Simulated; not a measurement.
# Bi4La2Au2, r2SCAN: a self-consistent calculation at fixed positions

Program: an electronic-structure code (development build), plane waves with its own PAW datasets. The cell is a known structure type with other elements put in, then strained and with its atoms displaced. It was generated, and needn't be a real material.

## Input

Lengths are in Å, energies in eV and positions fractional. Keys for the starting density, mixing and convergence are left out.

```yaml
crystal:
  lattice:
    - [4.685743, 0.087394, -0.052544]
    - [0.087394, 4.801455, 0.041729]
    - [-0.111361, 0.08844, 9.973253]
  atoms:
    - { symbol: Bi, position: [0.261404, 0.245066, 0.82115] }
    - { symbol: Bi, position: [0.731464, 0.710159, 0.16146] }
    - { symbol: La, position: [0.743055, 0.777465, 0.7421] }
    - { symbol: La, position: [0.250414, 0.268568, 0.257295] }
    - { symbol: Bi, position: [0.741768, 0.335749, 0.502044] }
    - { symbol: Bi, position: [0.260598, 0.804912, 0.49496] }
    - { symbol: Au, position: [0.766291, 0.128262, 0.980731] }
    - { symbol: Au, position: [0.296188, 0.755113, 0.992835] }
kpoints:
  mp_grid: { grid: [4, 4, 2], shift: [0.5, 0.5, 0.0] }
magnetization:
  spin_polarized: false
scf:
  occupations: { method: fermi_dirac }
  lower_state_search: "off"
hamiltonian:
  pseudopotentials: { kind: paw }
  xc: r2scan
basis:
  ecutwfc: 500
```

## Result

- Free energy: -88505.2772 eV per cell, -11063.1597 eV per atom (its zero depends on the PAW datasets)
- Energy extrapolated to zero smearing: -88505.2312 eV per cell
- Valence electrons: 120
- k-points at the start of the run: 16
- Spin: not polarised

Electrons near each atom are the smooth valence density's integral over a sphere (radii in Å: Bi 1.40, La 1.40, Au 1.40). The spheres may overlap, only waves up to 11 Å⁻¹ are summed, and the values aren't ionic charges.

| Atom | Electrons |
|---|---|
| Bi 1 | 12.94 |
| Bi 2 | 13.02 |
| La 3 | 8.22 |
| La 4 | 8.17 |
| Bi 5 | 12.92 |
| Bi 6 | 12.93 |
| Au 7 | 17.96 |
| Au 8 | 17.94 |

Long-wave Fourier components of the smooth valence density, as its integral over the cell times exp(-iG·r), in electrons:

| h k l | d, Å | Re | Im |
|---|---|---|---|
| 0 0 1 | 9.970 | 20.6 | 3.48 |
| 0 0 2 | 4.985 | 27.5 | 4.25 |
| 0 1 0 | 4.798 | 7.20 | 4.92 |
| 1 0 0 | 4.683 | -6.60 | 0.55 |
| 0 1 1 | 4.355 | 18.3 | 9.72 |
| 0 1 -1 | 4.293 | 4.25 | -1.30 |
| 1 0 -1 | 4.276 | -6.83 | 1.31 |
| 1 0 1 | 4.202 | 2.02 | 1.51 |
| 0 1 2 | 3.489 | 24.6 | 11.3 |
| 1 0 -2 | 3.453 | -17.2 | 1.43 |
| 0 1 -2 | 3.426 | -8.01 | 1.65 |
| 1 1 0 | 3.415 | 11.9 | -5.62 |
| 1 0 2 | 3.375 | 12.2 | 2.18 |
| 0 0 3 | 3.323 | -8.76 | 2.92 |

This state isn't known to be the ground state.
